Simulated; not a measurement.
# Ge4F2Be4, r2SCAN: a self-consistent calculation at fixed positions

Program: an electronic-structure code (development build), plane waves with its own PAW datasets. The cell is a known structure type with other elements put in, at an estimated volume. It was generated, and needn't be a real material.

## Input

Lengths are in Å, energies in eV and positions fractional. Keys for the starting density, mixing and convergence are left out.

```yaml
crystal:
  lattice:
    - [3.741499, 0.0, 0.0]
    - [0.0, 3.741499, 0.0]
    - [0.0, 0.0, 9.232754]
  atoms:
    - { symbol: Ge, position: [0.25, 0.25, 0.368] }
    - { symbol: Ge, position: [0.75, 0.75, 0.632] }
    - { symbol: F, position: [0.25, 0.25, 0.749] }
    - { symbol: F, position: [0.75, 0.75, 0.251] }
    - { symbol: Be, position: [0.25, 0.25, 0.108] }
    - { symbol: Be, position: [0.75, 0.75, 0.892] }
    - { symbol: Ge, position: [0.75, 0.25, 0.0] }
    - { symbol: Ge, position: [0.25, 0.75, 0.0] }
    - { symbol: Be, position: [0.75, 0.25, 0.5] }
    - { symbol: Be, position: [0.25, 0.75, 0.5] }
kpoints:
  mp_grid: { grid: [5, 5, 2], shift: [0.5, 0.5, 0.5] }
magnetization:
  spin_polarized: false
scf:
  occupations: { method: cold, width: 0.049 }
  lower_state_search: "off"
hamiltonian:
  pseudopotentials: { kind: paw }
  xc: r2scan
basis:
  ecutwfc: 500
```

## Result

- Free energy: -19195.4385 eV per cell, -1919.5438 eV per atom (its zero depends on the PAW datasets)
- Energy extrapolated to zero smearing: -19195.4375 eV per cell
- Valence electrons: 78
- k-points at the start of the run: 6
- Spin: not polarised

Electrons near each atom are the smooth valence density's integral over a sphere (radii in Å: Ge 1.40, F 0.96, Be 1.31). The spheres may overlap, only waves up to 11 Å⁻¹ are summed, and the values aren't ionic charges.

| Atom | Electrons |
|---|---|
| Ge 1 | 13.06 |
| Ge 2 | 13.06 |
| F 3 | 6.62 |
| F 4 | 6.62 |
| Be 5 | 2.55 |
| Be 6 | 2.55 |
| Ge 7 | 13.52 |
| Ge 8 | 13.52 |
| Be 9 | 2.12 |
| Be 10 | 2.12 |

Long-wave Fourier components of the smooth valence density, as its integral over the cell times exp(-iG·r), in electrons:

| h k l | d, Å | Re | Im |
|---|---|---|---|
| 0 0 1 | 9.233 | 7.78 | 0.00 |
| 0 0 2 | 4.616 | 11.4 | 0.00 |
| 0 1 1 | 3.468 | -4.47 | 0.00 |
| 0 1 -1 | 3.468 | 4.47 | 0.00 |
| 1 0 1 | 3.468 | -4.47 | 0.00 |
| 1 0 -1 | 3.468 | 4.47 | 0.00 |
| 0 0 3 | 3.078 | 33.4 | 0.00 |
| 0 1 2 | 2.907 | 17.6 | 0.00 |
| 0 1 -2 | 2.907 | -17.6 | 0.00 |
| 1 0 2 | 2.907 | 17.6 | 0.00 |
| 1 0 -2 | 2.907 | -17.6 | 0.00 |
| 1 1 0 | 2.646 | -10.4 | 0.00 |
| 1 -1 0 | 2.646 | 10.4 | 0.00 |
| 1 1 1 | 2.543 | 28.2 | 0.00 |

This state isn't known to be the ground state.
